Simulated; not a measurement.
# Ca2W6O8, PBE: a self-consistent calculation at fixed positions

Program: an electronic-structure code (development build), plane waves with its own PAW datasets. The cell is a known structure type with other elements put in, then strained and with its atoms displaced. It was generated, and needn't be a real material.

## Input

Lengths are in Å, energies in eV and positions fractional. Keys for the starting density, mixing and convergence are left out.

```yaml
crystal:
  lattice:
    - [5.801207, 0.130691, 0.020083]
    - [0.130691, 5.726545, -0.147768]
    - [0.020083, -0.147768, 5.961198]
  atoms:
    - { symbol: Ca, position: [0.986993, 0.997224, 0.989421] }
    - { symbol: Ca, position: [0.499494, 0.503717, 0.481192] }
    - { symbol: W, position: [0.241034, 0.981305, 0.493054] }
    - { symbol: W, position: [0.507676, 0.757609, 0.983088] }
    - { symbol: W, position: [0.752002, 0.996734, 0.489878] }
    - { symbol: W, position: [0.476212, 0.258086, 0.996921] }
    - { symbol: W, position: [0.987094, 0.498711, 0.764661] }
    - { symbol: W, position: [0.99869, 0.497028, 0.246009] }
    - { symbol: O, position: [0.270428, 0.260981, 0.244508] }
    - { symbol: O, position: [0.232515, 0.746589, 0.739517] }
    - { symbol: O, position: [0.744045, 0.721262, 0.236051] }
    - { symbol: O, position: [0.759705, 0.238119, 0.752587] }
    - { symbol: O, position: [0.730803, 0.743257, 0.720824] }
    - { symbol: O, position: [0.713737, 0.261825, 0.2456] }
    - { symbol: O, position: [0.240073, 0.246696, 0.750202] }
    - { symbol: O, position: [0.246854, 0.761026, 0.26829] }
kpoints:
  mp_grid: { grid: [3, 3, 3], shift: [0.0, 0.0, 0.0] }
magnetization:
  spin_polarized: false
scf:
  occupations: { method: fermi_dirac }
  lower_state_search: "off"
hamiltonian:
  pseudopotentials: { kind: paw }
  xc: pbe
basis:
  ecutwfc: 420
```

## Result

- Free energy: -70480.4541 eV per cell, -4405.0284 eV per atom (its zero depends on the PAW datasets)
- Energy extrapolated to zero smearing: -70480.2750 eV per cell
- Valence electrons: 152
- k-points at the start of the run: 14
- Spin: not polarised

Electrons near each atom are the smooth valence density's integral over a sphere (radii in Å: Ca 1.40, W 1.40, O 0.95). The spheres may overlap, only waves up to 11 Å⁻¹ are summed, and the values aren't ionic charges.

| Atom | Electrons |
|---|---|
| Ca 1 | 8.69 |
| Ca 2 | 8.79 |
| W 3 | 12.96 |
| W 4 | 12.57 |
| W 5 | 12.57 |
| W 6 | 12.85 |
| W 7 | 12.73 |
| W 8 | 12.72 |
| O 9 | 5.84 |
| O 10 | 5.77 |
| O 11 | 5.83 |
| O 12 | 5.77 |
| O 13 | 5.82 |
| O 14 | 5.76 |
| O 15 | 5.81 |
| O 16 | 5.87 |

Long-wave Fourier components of the smooth valence density, as its integral over the cell times exp(-iG·r), in electrons:

| h k l | d, Å | Re | Im |
|---|---|---|---|
| 0 0 1 | 5.955 | 0.33 | -0.30 |
| 1 0 0 | 5.797 | -0.55 | 0.47 |
| 0 1 0 | 5.717 | -1.33 | 1.54 |
| 0 1 -1 | 4.233 | -5.73 | -5.10 |
| 1 0 1 | 4.172 | -5.28 | 2.64 |
| 1 1 0 | 4.166 | -5.35 | -0.52 |
| 1 0 -1 | 4.136 | -4.19 | -2.31 |
| 0 1 1 | 4.023 | -7.30 | -1.36 |
| 1 -1 0 | 3.981 | -3.26 | -1.82 |
| 1 1 -1 | 3.464 | -6.73 | 1.12 |
| 1 -1 1 | 3.374 | -2.25 | -0.23 |
| 1 1 1 | 3.365 | -2.16 | 0.23 |
| 1 -1 -1 | 3.248 | 4.57 | 0.65 |
| 0 0 2 | 2.978 | -8.38 | 4.17 |

This state isn't known to be the ground state.
